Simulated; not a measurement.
# PtF6Zn, r2SCAN: a self-consistent calculation at fixed positions

Program: an electronic-structure code (development build), plane waves with its own PAW datasets. The cell is strained, with displaced atoms. It was generated, and needn't be a real material.

## Input

Lengths are in Å, energies in eV and positions fractional. Keys for the starting density, mixing and convergence are left out.

```yaml
crystal:
  lattice:
    - [2.387032, 4.375825, -0.094377]
    - [-2.623578, 4.512396, -0.06775]
    - [0.054219, -3.049327, 4.692478]
  atoms:
    - { symbol: Pt, position: [0.039749, 0.99583, 0.021332] }
    - { symbol: F, position: [0.282594, 0.685602, 0.78275] }
    - { symbol: F, position: [0.873464, 0.248943, 0.756311] }
    - { symbol: F, position: [0.671641, 0.84415, 0.717749] }
    - { symbol: F, position: [0.78832, 0.334099, 0.250132] }
    - { symbol: F, position: [0.156747, 0.778607, 0.266792] }
    - { symbol: F, position: [0.361991, 0.13705, 0.251396] }
    - { symbol: Zn, position: [0.466955, 0.519511, 0.493314] }
kpoints:
  mp_grid: { grid: [5, 4, 4], shift: [0.5, 0.0, 0.0] }
magnetization:
  spin_polarized: false
scf:
  occupations: { method: methfessel_paxton, width: 0.0743 }
  lower_state_search: "off"
hamiltonian:
  pseudopotentials: { kind: paw }
  xc: r2scan
basis:
  ecutwfc: 500
```

## Result

- Free energy: -20717.5745 eV per cell, -2589.6968 eV per atom (its zero depends on the PAW datasets)
- Energy extrapolated to zero smearing: -20717.5745 eV per cell
- Valence electrons: 72
- k-points at the start of the run: 42
- Spin: not polarised

Electrons near each atom are the smooth valence density's integral over a sphere (radii in Å: Pt 1.40, F 0.96, Zn 1.40). The spheres may overlap, only waves up to 11 Å⁻¹ are summed, and the values aren't ionic charges.

| Atom | Electrons |
|---|---|
| Pt 1 | 18.22 |
| F 2 | 6.88 |
| F 3 | 6.70 |
| F 4 | 6.75 |
| F 5 | 6.81 |
| F 6 | 6.82 |
| F 7 | 6.92 |
| Zn 8 | 11.90 |

Long-wave Fourier components of the smooth valence density, as the integral over the cell of the density times exp(-iG·r), in electrons:

| h k l | d, Å | Re | Im |
|---|---|---|---|
| 0 0 1 | 4.636 | 3.46 | -2.39 |
| 1 1 -1 | 4.274 | 5.25 | -2.30 |
| 0 1 0 | 4.241 | 6.89 | 2.21 |
| 1 0 0 | 4.043 | 4.39 | -5.09 |
| 0 1 -1 | 3.770 | 28.2 | 0.70 |
| 1 0 -1 | 3.680 | 28.7 | -0.80 |
| 1 1 0 | 3.679 | 29.0 | -6.17 |
| 1 1 -2 | 2.788 | 11.3 | -1.02 |
| 0 1 1 | 2.732 | 9.33 | -3.09 |
| 1 0 1 | 2.658 | 10.2 | -3.42 |
| 1 2 -1 | 2.609 | 6.34 | -0.12 |
| 1 -1 0 | 2.502 | 3.02 | 1.05 |
| 2 1 -1 | 2.488 | 2.24 | 3.80 |
| 0 1 -2 | 2.369 | -0.77 | 5.70 |

This state isn't known to be the ground state.
